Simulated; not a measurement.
# O4ClBi2S, LDA: a self-consistent calculation at fixed positions

Program: an electronic-structure code (development build), plane waves with its own PAW datasets. The cell is a known structure type with other elements put in, at an estimated volume. It was generated, and needn't be a real material.

## Input

Lengths are in Å, energies in eV and positions fractional. Keys for the starting density, mixing and convergence are left out.

```yaml
crystal:
  lattice:
    - [3.797726, 0.0, 0.0]
    - [0.0, 3.797726, 0.0]
    - [0.0, 0.0, 8.759966]
  atoms:
    - { symbol: O, position: [0.5, 0.0, 0.842] }
    - { symbol: O, position: [0.0, 0.5, 0.842] }
    - { symbol: O, position: [0.5, 0.0, 0.158] }
    - { symbol: O, position: [0.0, 0.5, 0.158] }
    - { symbol: Cl, position: [0.0, 0.0, 0.5] }
    - { symbol: Bi, position: [0.5, 0.5, 0.7187] }
    - { symbol: Bi, position: [0.5, 0.5, 0.2813] }
    - { symbol: S, position: [0.0, 0.0, 0.0] }
kpoints:
  mp_grid: { grid: [5, 5, 2], shift: [0.5, 0.5, 0.0] }
magnetization:
  spin_polarized: false
scf:
  occupations: { method: fermi_dirac }
  lower_state_search: "off"
hamiltonian:
  pseudopotentials: { kind: paw }
  xc: lda
basis:
  ecutwfc: 420
```

## Result

- Free energy: -28300.6652 eV per cell, -3537.5831 eV per atom (its zero depends on the PAW datasets)
- Energy extrapolated to zero smearing: -28300.6166 eV per cell
- Valence electrons: 67
- k-points at the start of the run: 12
- Spin: not polarised

Electrons near each atom are the smooth valence density's integral over a sphere (radii in Å: O 0.95, Cl 1.28, Bi 1.40, S 1.32). The spheres may overlap, only waves up to 11 Å⁻¹ are summed, and the values aren't ionic charges.

| Atom | Electrons |
|---|---|
| O 1 | 5.56 |
| O 2 | 5.56 |
| O 3 | 5.56 |
| O 4 | 5.56 |
| Cl 5 | 6.16 |
| Bi 6 | 12.86 |
| Bi 7 | 12.86 |
| S 8 | 4.66 |

Long-wave Fourier components of the smooth valence density, as its integral over the cell times exp(-iG·r), in electrons:

| h k l | d, Å | Re | Im |
|---|---|---|---|
| 0 0 1 | 8.760 | 6.23 | 0.00 |
| 0 0 2 | 4.380 | -19.1 | 0.00 |
| 0 1 0 | 3.798 | -11.4 | 0.00 |
| 1 0 0 | 3.798 | -11.4 | 0.00 |
| 0 1 1 | 3.484 | 2.37 | 0.00 |
| 0 1 -1 | 3.484 | 2.37 | 0.00 |
| 1 0 1 | 3.484 | 2.37 | 0.00 |
| 1 0 -1 | 3.484 | 2.37 | 0.00 |
| 0 0 3 | 2.920 | -9.69 | 0.00 |
| 0 1 2 | 2.869 | 19.2 | 0.00 |
| 0 1 -2 | 2.869 | 19.2 | 0.00 |
| 1 0 2 | 2.869 | 19.2 | 0.00 |
| 1 0 -2 | 2.869 | 19.2 | 0.00 |
| 1 1 0 | 2.685 | 2.31 | 0.00 |

This state isn't known to be the ground state.
